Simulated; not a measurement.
# Si4In4Sr6O8H4Cr4, r2SCAN: a self-consistent calculation at fixed positions

Program: an electronic-structure code (development build), plane waves with its own PAW datasets. The cell is a stack of two films. It was generated, and needn't be a real material.

## Input

Lengths are in Å, energies in eV and positions fractional. Keys for the starting density, mixing and convergence are left out.

```yaml
crystal:
  lattice:
    - [4.268146, 0.020907, 0.057212]
    - [-0.024146, -5.093723, 0.001018]
    - [0.356809, -0.0055, 27.055999]
  atoms:
    - { symbol: Si, position: [0.492121, 0.472321, 0.346662] }
    - { symbol: Si, position: [0.999447, 0.969015, 0.720829] }
    - { symbol: Si, position: [0.005932, 0.944549, 0.183526] }
    - { symbol: Si, position: [0.489982, 0.453763, 0.556695] }
    - { symbol: In, position: [0.50775, 0.966643, 0.029491] }
    - { symbol: In, position: [0.000768, 0.433433, 0.403605] }
    - { symbol: In, position: [0.513273, 0.962008, 0.125408] }
    - { symbol: In, position: [0.976832, 0.476356, 0.501106] }
    - { symbol: Sr, position: [0.987863, 0.464273, 0.076383] }
    - { symbol: Sr, position: [0.507777, 0.954095, 0.451915] }
    - { symbol: Sr, position: [0.476248, 0.432427, 0.213975] }
    - { symbol: Sr, position: [0.998873, 0.949693, 0.585911] }
    - { symbol: Sr, position: [0.983742, 0.946162, 0.310073] }
    - { symbol: Sr, position: [0.478182, 0.459628, 0.688012] }
    - { symbol: O, position: [0.725289, 0.356069, 0.843734] }
    - { symbol: O, position: [0.732214, 0.368981, 0.952766] }
    - { symbol: O, position: [0.73808, 0.847356, 0.790635] }
    - { symbol: O, position: [0.764851, 0.849726, 0.896931] }
    - { symbol: H, position: [0.930232, 0.230455, 0.843698] }
    - { symbol: H, position: [0.93699, 0.230773, 0.950782] }
    - { symbol: H, position: [0.562472, 0.727523, 0.7869] }
    - { symbol: H, position: [0.574091, 0.738376, 0.90028] }
    - { symbol: Cr, position: [0.013593, 0.709136, 0.83889] }
    - { symbol: Cr, position: [0.002195, 0.734927, 0.953845] }
    - { symbol: Cr, position: [0.504714, 0.228079, 0.788426] }
    - { symbol: Cr, position: [0.505681, 0.230478, 0.897844] }
    - { symbol: O, position: [0.217233, 0.030377, 0.843747] }
    - { symbol: O, position: [0.246725, 0.052247, 0.95313] }
    - { symbol: O, position: [0.250224, 0.540182, 0.79087] }
    - { symbol: O, position: [0.278347, 0.535898, 0.898681] }
kpoints:
  mp_grid: { grid: [4, 4, 1], shift: [0.0, 0.5, 0.0] }
magnetization:
  spin_polarized: false
scf:
  occupations: { method: fermi_dirac }
  lower_state_search: "off"
hamiltonian:
  pseudopotentials: { kind: paw }
  xc: r2scan
basis:
  ecutwfc: 500
```

## Result

- Free energy: -64477.4381 eV per cell, -2149.2479 eV per atom (its zero depends on the PAW datasets)
- Energy extrapolated to zero smearing: -64477.0554 eV per cell
- Valence electrons: 236
- k-points at the start of the run: 8
- Spin: not polarised

Electrons near each atom are the smooth valence density's integral over a sphere (radii in Å: Si 1.40, In 1.40, Sr 1.40, O 0.95, H 0.66, Cr 1.40). The spheres may overlap, only waves up to 11 Å⁻¹ are summed, and the values aren't ionic charges.

| Atom | Electrons |
|---|---|
| Si 1 | 3.14 |
| Si 2 | 2.89 |
| Si 3 | 3.14 |
| Si 4 | 3.17 |
| In 5 | 11.46 |
| In 6 | 11.64 |
| In 7 | 11.65 |
| In 8 | 11.67 |
| Sr 9 | 7.99 |
| Sr 10 | 7.99 |
| Sr 11 | 7.98 |
| Sr 12 | 7.98 |
| Sr 13 | 7.97 |
| Sr 14 | 8.00 |
| O 15 | 5.92 |
| O 16 | 5.74 |
| O 17 | 5.89 |
| O 18 | 5.92 |
| H 19 | 0.81 |
| H 20 | 0.76 |
| H 21 | 1.07 |
| H 22 | 1.02 |
| Cr 23 | 14.26 |
| Cr 24 | 13.45 |
| Cr 25 | 13.57 |
| Cr 26 | 14.24 |
| O 27 | 5.68 |
| O 28 | 5.65 |
| O 29 | 5.69 |
| O 30 | 5.69 |

Long-wave Fourier components of the smooth valence density, as its integral over the cell times exp(-iG·r), in electrons:

| h k l | d, Å | Re | Im |
|---|---|---|---|
| 0 0 1 | 27.049 | 47.3 | 40.0 |
| 0 0 2 | 13.524 | 15.1 | 53.0 |
| 0 0 3 | 9.016 | -36.0 | 3.08 |
| 0 0 4 | 6.762 | -12.9 | -3.57 |
| 0 0 5 | 5.410 | 0.61 | 1.41 |
| 0 1 0 | 5.093 | -1.55 | -0.52 |
| 0 1 1 | 5.006 | 21.1 | 0.87 |
| 0 1 -1 | 5.005 | 17.4 | 12.0 |
| 0 1 2 | 4.768 | 5.66 | -5.39 |
| 0 1 -2 | 4.766 | -0.77 | 18.1 |
| 0 0 6 | 4.508 | -1.57 | 11.8 |
| 0 1 3 | 4.436 | 2.86 | 6.18 |
| 0 1 -3 | 4.434 | 12.5 | 1.61 |
| 1 0 0 | 4.267 | -1.17 | 2.73 |

This state isn't known to be the ground state.
